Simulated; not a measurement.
# CsZn4As3, a composed functional: a self-consistent calculation at fixed positions

Program: an electronic-structure code (development build), plane waves with its own PAW datasets. The cell is strained, with displaced atoms. It was generated, and needn't be a real material.

## Input

Lengths are in Å, energies in eV and positions fractional. Keys for the starting density, mixing and convergence are left out.

```yaml
crystal:
  lattice:
    - [4.125413, -0.002491, -0.054375]
    - [-0.002491, 4.084631, -0.010325]
    - [-0.137547, -0.026119, 10.298043]
  atoms:
    - { symbol: Cs, position: [0.006236, 0.037459, 0.512254] }
    - { symbol: Zn, position: [0.030694, 0.460497, 0.156104] }
    - { symbol: Zn, position: [0.457621, 0.971525, 0.179956] }
    - { symbol: Zn, position: [0.995095, 0.440469, 0.869808] }
    - { symbol: Zn, position: [0.555745, 0.031507, 0.858692] }
    - { symbol: As, position: [0.496324, 0.590004, 0.289875] }
    - { symbol: As, position: [0.57224, 0.521274, 0.734294] }
    - { symbol: As, position: [0.073315, 0.031856, 0.990467] }
kpoints:
  mp_grid: { grid: [3, 3, 1], shift: [0, 0, 0] }
magnetization:
  spin_polarized: false
scf:
  occupations: { method: fermi_dirac, width: 0.1178 }
hamiltonian:
  pseudopotentials: { kind: paw }
  xc: { preset: r2scan0, exx: 0.293 }
basis:
  ecutwfc: 500
```

## Result

The hybrid ran on the mesh above. Its free energy and density were then corrected to a 5×5×2 mesh, by adding the change that an r2SCAN run showed between the two meshes.

- Free energy: -33573.2531 eV per cell, -4196.6566 eV per atom (its zero depends on the PAW datasets)
- Valence electrons: 102
- k-points at the start of the run: 5
- Spin: not polarised

Electrons near each atom are the smooth valence density's integral over a sphere (radii in Å: Cs 1.40, Zn 1.40, As 1.40). The spheres may overlap, only waves up to 11 Å⁻¹ are summed, and the values aren't ionic charges.

| Atom | Electrons |
|---|---|
| Cs 1 | 6.69 |
| Zn 2 | 11.31 |
| Zn 3 | 11.87 |
| Zn 4 | 11.78 |
| Zn 5 | 11.53 |
| As 6 | 14.63 |
| As 7 | 14.34 |
| As 8 | 14.63 |

Long-wave Fourier components of the smooth valence density, as its integral over the cell times exp(-iG·r), in electrons:

| h k l | d, Å | Re | Im |
|---|---|---|---|
| 0 0 1 | 10.295 | 27.8 | -0.73 |
| 0 0 2 | 5.148 | -18.9 | 7.25 |
| 1 0 0 | 4.124 | -6.66 | -1.28 |
| 0 1 0 | 4.085 | -5.17 | -1.55 |
| 1 0 -1 | 3.864 | 23.6 | -7.64 |
| 0 1 -1 | 3.803 | 1.09 | -6.10 |
| 1 0 1 | 3.794 | 0.52 | -2.91 |
| 0 1 1 | 3.790 | 17.7 | -8.10 |
| 0 0 3 | 3.432 | -14.7 | 10.6 |
| 1 0 -2 | 3.261 | 40.0 | -4.30 |
| 0 1 -2 | 3.208 | 26.4 | -8.92 |
| 0 1 2 | 3.192 | 29.9 | -8.84 |
| 1 0 2 | 3.178 | 29.3 | -11.0 |
| 1 -1 0 | 2.904 | -1.73 | 7.28 |

This state isn't known to be the ground state.
